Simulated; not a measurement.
# K2RhCl4, PBE: a self-consistent calculation at fixed positions

Program: an electronic-structure code (development build), plane waves with its own PAW datasets. The cell is a known structure type with other elements put in, then strained and with its atoms displaced. It was generated, and needn't be a real material.

## Input

Lengths are in Å, energies in eV and positions fractional. Keys for the starting density, mixing and convergence are left out.

```yaml
crystal:
  lattice:
    - [7.054573, 0.107232, 0.05213]
    - [0.107232, 7.028756, -0.04832]
    - [0.030801, -0.02855, 4.247752]
  atoms:
    - { symbol: K, position: [0.995341, 0.507973, 0.522327] }
    - { symbol: K, position: [0.476293, 0.991933, 0.498223] }
    - { symbol: Rh, position: [0.993365, 0.00993, 0.011458] }
    - { symbol: Cl, position: [0.239232, 0.257789, 0.996161] }
    - { symbol: Cl, position: [0.789361, 0.245979, 0.980505] }
    - { symbol: Cl, position: [0.770111, 0.762396, 0.020657] }
    - { symbol: Cl, position: [0.255326, 0.773479, 0.985067] }
kpoints:
  mp_grid: { grid: [3, 3, 4], shift: [0.0, 0.5, 0.5] }
magnetization:
  spin_polarized: false
scf:
  occupations: { method: fermi_dirac }
  lower_state_search: "off"
hamiltonian:
  pseudopotentials: { kind: paw }
  xc: pbe
basis:
  ecutwfc: 420
```

## Result

- Free energy: -13804.9588 eV per cell, -1972.1370 eV per atom (its zero depends on the PAW datasets)
- Energy extrapolated to zero smearing: -13804.8290 eV per cell
- Valence electrons: 63
- k-points at the start of the run: 18
- Spin: not polarised

Electrons near each atom are the smooth valence density's integral over a sphere (radii in Å: K 1.40, Rh 1.40, Cl 1.28). The spheres may overlap, only waves up to 11 Å⁻¹ are summed, and the values aren't ionic charges.

| Atom | Electrons |
|---|---|
| K 1 | 7.82 |
| K 2 | 7.82 |
| Rh 3 | 16.14 |
| Cl 4 | 6.19 |
| Cl 5 | 6.33 |
| Cl 6 | 6.22 |
| Cl 7 | 6.22 |

Long-wave Fourier components of the smooth valence density, as its integral over the cell times exp(-iG·r), in electrons:

| h k l | d, Å | Re | Im |
|---|---|---|---|
| 1 0 0 | 7.051 | 18.0 | -0.57 |
| 0 1 0 | 7.026 | 16.6 | -0.24 |
| 1 1 0 | 5.055 | 0.16 | -2.72 |
| 1 -1 0 | 4.903 | 0.41 | 1.47 |
| 0 0 1 | 4.247 | 20.3 | 0.44 |
| 1 0 1 | 3.663 | 14.5 | 1.05 |
| 0 1 -1 | 3.657 | 12.2 | 0.32 |
| 1 0 -1 | 3.614 | 13.2 | 0.89 |
| 0 1 1 | 3.612 | 13.5 | -3.11 |
| 2 0 0 | 3.526 | 6.69 | 5.88 |
| 0 2 0 | 3.513 | 6.41 | 0.64 |
| 1 1 1 | 3.253 | 22.0 | -0.39 |
| 1 1 -1 | 3.251 | 21.5 | 0.18 |
| 1 -1 1 | 3.243 | 22.0 | 0.25 |

This state isn't known to be the ground state.
